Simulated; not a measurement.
# Pd2LaAl3, PBE: a self-consistent calculation at fixed positions

Program: an electronic-structure code (development build), plane waves with its own PAW datasets. The cell matches entry 1522022 of the Crystallography Open Database, at 1.041 times its volume per atom.

## Input

Lengths are in Å, energies in eV and positions fractional. Keys for the starting density, mixing and convergence are left out.

```yaml
crystal:
  lattice:
    - [5.581881, 0.0, 0.0]
    - [-2.79094, 4.834054, 0.0]
    - [0.0, 0.0, 4.28325]
  atoms:
    - { symbol: Pd, position: [0.3333, 0.6667, 0.0] }
    - { symbol: Pd, position: [0.6666, 0.3333, 0.0] }
    - { symbol: La, position: [0.0, 0.0, 0.0] }
    - { symbol: Al, position: [0.5, 0.0, 0.5] }
    - { symbol: Al, position: [0.5, 0.5, 0.5] }
    - { symbol: Al, position: [0.0, 0.5, 0.5] }
kpoints:
  mp_grid: { grid: [4, 4, 4], shift: [0.0, 0.0, 0.0] }
magnetization:
  spin_polarized: false
scf:
  occupations: { method: fermi_dirac }
  lower_state_search: "off"
hamiltonian:
  pseudopotentials: { kind: paw }
  xc: pbe
basis:
  ecutwfc: 420
```

## Result

- Free energy: -21813.2548 eV per cell, -3635.5425 eV per atom (its zero depends on the PAW datasets)
- Energy extrapolated to zero smearing: -21813.1758 eV per cell
- Valence electrons: 56
- k-points at the start of the run: 21
- Spin: not polarised

Electrons near each atom are the smooth valence density's integral over a sphere (radii in Å: Pd 1.40, La 1.40, Al 1.40). The spheres may overlap, only waves up to 11 Å⁻¹ are summed, and the values aren't ionic charges.

| Atom | Electrons |
|---|---|
| Pd 1 | 17.39 |
| Pd 2 | 17.39 |
| La 3 | 8.18 |
| Al 4 | 2.16 |
| Al 5 | 2.16 |
| Al 6 | 2.16 |

Long-wave Fourier components of the smooth valence density, as its integral over the cell times exp(-iG·r), in electrons:

| h k l | d, Å | Re | Im |
|---|---|---|---|
| 0 1 0 | 4.834 | -9.59 | 0.00 |
| 1 0 0 | 4.834 | -9.60 | 0.00 |
| 1 -1 0 | 4.834 | -9.60 | 0.00 |
| 0 0 1 | 4.283 | 31.2 | 0.00 |
| 0 1 1 | 3.206 | -7.16 | 0.00 |
| 0 1 -1 | 3.206 | -7.16 | 0.00 |
| 1 0 1 | 3.206 | -7.17 | 0.00 |
| 1 0 -1 | 3.206 | -7.17 | 0.00 |
| 1 -1 1 | 3.206 | -7.17 | 0.00 |
| 1 -1 -1 | 3.206 | -7.17 | 0.00 |
| 1 1 0 | 2.791 | 25.0 | 0.01 |
| 1 -2 0 | 2.791 | 25.0 | 0.01 |
| 2 -1 0 | 2.791 | 25.0 | 0.01 |
| 0 2 0 | 2.417 | -6.74 | 0.00 |

This state isn't known to be the ground state.
